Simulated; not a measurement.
# SnHgK2Se4, LDA with spin-orbit coupling: a self-consistent calculation at fixed positions

Program: an electronic-structure code (development build), plane waves with its own PAW datasets. The cell is strained, with displaced atoms. It was generated, and needn't be a real material.

## Input

Lengths are in Å, energies in eV and positions fractional. Keys for the starting density, mixing and convergence are left out.

```yaml
crystal:
  lattice:
    - [-4.140522, 3.913592, 3.567078]
    - [3.982386, -3.892846, 3.359409]
    - [4.258828, 4.011152, -3.542994]
  atoms:
    - { symbol: Sn, position: [0.514522, 0.524811, 0.030771] }
    - { symbol: Hg, position: [0.028043, 0.0187, 0.017866] }
    - { symbol: K, position: [0.472127, 0.997505, 0.49875] }
    - { symbol: K, position: [0.010905, 0.475129, 0.493302] }
    - { symbol: Se, position: [0.539347, 0.559187, 0.649484] }
    - { symbol: Se, position: [0.439013, 0.068235, 0.005694] }
    - { symbol: Se, position: [0.933479, 0.917692, 0.327539] }
    - { symbol: Se, position: [0.109084, 0.448921, 0.99033] }
kpoints:
  mp_grid: { grid: [4, 4, 3], shift: [0.0, 0.5, 0.5] }
magnetization:
  noncollinear: true
  spin_orbit: true
scf:
  occupations: { method: fermi_dirac }
hamiltonian:
  pseudopotentials: { kind: paw_fr }
  xc: lda
basis:
  ecutwfc: 420
```

## Result

- Free energy: -43974.5575 eV per cell, -5496.8197 eV per atom (its zero depends on the PAW datasets)
- Energy extrapolated to zero smearing: -43974.5573 eV per cell
- Valence electrons: 116
- k-points at the start of the run: 24
- Spin: spinor wavefunctions, with every site's spin moment under 0.01 μB

Electrons near each atom are the smooth valence density's integral over a sphere (radii in Å: Sn 1.40, Hg 1.40, K 1.40, Se 1.40). The spheres may overlap, only waves up to 11 Å⁻¹ are summed, and the values aren't ionic charges.

| Atom | Electrons |
|---|---|
| Sn 1 | 12.33 |
| Hg 2 | 18.62 |
| K 3 | 7.84 |
| K 4 | 7.86 |
| Se 5 | 14.92 |
| Se 6 | 14.91 |
| Se 7 | 15.09 |
| Se 8 | 15.03 |

Long-wave Fourier components of the smooth valence density, as its integral over the cell times exp(-iG·r), in electrons:

| h k l | d, Å | Re | Im |
|---|---|---|---|
| 0 0 1 | 5.794 | 27.4 | -5.22 |
| 1 -1 0 | 5.626 | 25.3 | 2.23 |
| 1 0 -1 | 5.420 | 2.88 | 2.17 |
| 1 0 0 | 5.230 | 2.52 | -8.65 |
| 0 1 -1 | 5.194 | 5.06 | 6.30 |
| 0 1 0 | 5.183 | 4.27 | 0.54 |
| 1 -1 -1 | 4.116 | 11.5 | 4.85 |
| 1 -1 1 | 3.961 | 4.58 | -3.79 |
| 1 1 -1 | 3.461 | -12.0 | 1.35 |
| 1 0 -2 | 3.313 | 1.35 | -40.0 |
| 2 -1 -1 | 3.258 | 10.1 | 31.8 |
| 0 1 -2 | 3.219 | 2.62 | -29.9 |
| 0 1 1 | 3.212 | 7.53 | -30.9 |
| 1 0 1 | 3.184 | 6.33 | -32.5 |

This state isn't known to be the ground state.
